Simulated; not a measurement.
# CdAs2Zn6, a composed functional: a self-consistent calculation at fixed positions

Program: an electronic-structure code (development build), plane waves with its own PAW datasets. The cell is a known structure type with other elements put in, then strained and with its atoms displaced. It was generated, and needn't be a real material.

## Input

Lengths are in Å, energies in eV and positions fractional. Keys for the starting density, mixing and convergence are left out.

```yaml
crystal:
  lattice:
    - [5.458826, -0.000446, 0.000241]
    - [-2.729799, 4.727478, 9.0e-05]
    - [0.000243, 0.000246, 5.503795]
  atoms:
    - { symbol: Cd, position: [0.005621, 0.995411, 0.014505] }
    - { symbol: As, position: [0.308127, 0.628796, 0.481152] }
    - { symbol: As, position: [0.667256, 0.331042, 0.477757] }
    - { symbol: Zn, position: [0.617062, 0.009692, 0.286121] }
    - { symbol: Zn, position: [0.023339, 0.624003, 0.297069] }
    - { symbol: Zn, position: [0.35926, 0.358465, 0.297291] }
    - { symbol: Zn, position: [0.010396, 0.382552, 0.717833] }
    - { symbol: Zn, position: [0.388342, 0.014252, 0.698713] }
    - { symbol: Zn, position: [0.628545, 0.623, 0.720694] }
kpoints:
  mp_grid: { grid: [4, 4, 3], shift: [0.0, 0.0, 0.0] }
magnetization:
  spin_polarized: false
scf:
  occupations: { method: fermi_dirac, width: 0.0138 }
  lower_state_search: "off"
hamiltonian:
  pseudopotentials: { kind: paw }
  xc: { exchange: { rpbe: 0.34, slater: 0.66 }, correlation: lda }
basis:
  ecutwfc: 420
```

## Result

- Free energy: -37506.5235 eV per cell, -4167.3915 eV per atom (its zero depends on the PAW datasets)
- Energy extrapolated to zero smearing: -37506.5227 eV per cell
- Valence electrons: 122
- k-points at the start of the run: 26
- Spin: not polarised

Electrons near each atom are the smooth valence density's integral over a sphere (radii in Å: Cd 1.40, As 1.40, Zn 1.40). The spheres may overlap, only waves up to 11 Å⁻¹ are summed, and the values aren't ionic charges.

| Atom | Electrons |
|---|---|
| Cd 1 | 19.02 |
| As 2 | 16.31 |
| As 3 | 16.10 |
| Zn 4 | 12.19 |
| Zn 5 | 12.72 |
| Zn 6 | 12.54 |
| Zn 7 | 12.06 |
| Zn 8 | 11.91 |
| Zn 9 | 11.75 |

Long-wave Fourier components of the smooth valence density, as its integral over the cell times exp(-iG·r), in electrons:

| h k l | d, Å | Re | Im |
|---|---|---|---|
| 0 0 1 | 5.504 | -24.5 | -4.72 |
| 1 -1 0 | 4.728 | -5.09 | -0.47 |
| 0 1 0 | 4.727 | -6.14 | -3.41 |
| 1 0 0 | 4.727 | -2.48 | -3.83 |
| 1 -1 1 | 3.586 | 28.4 | 1.58 |
| 1 -1 -1 | 3.586 | 28.0 | -2.37 |
| 0 1 1 | 3.586 | 28.3 | 1.45 |
| 1 0 1 | 3.586 | 24.3 | 1.59 |
| 0 1 -1 | 3.586 | 30.3 | 4.03 |
| 1 0 -1 | 3.586 | 28.9 | 2.64 |
| 0 0 2 | 2.752 | -10.7 | 4.29 |
| 1 -2 0 | 2.729 | 10.1 | -5.31 |
| 2 -1 0 | 2.729 | 10.8 | 1.60 |
| 1 1 0 | 2.729 | 6.02 | 6.09 |

This state isn't known to be the ground state.
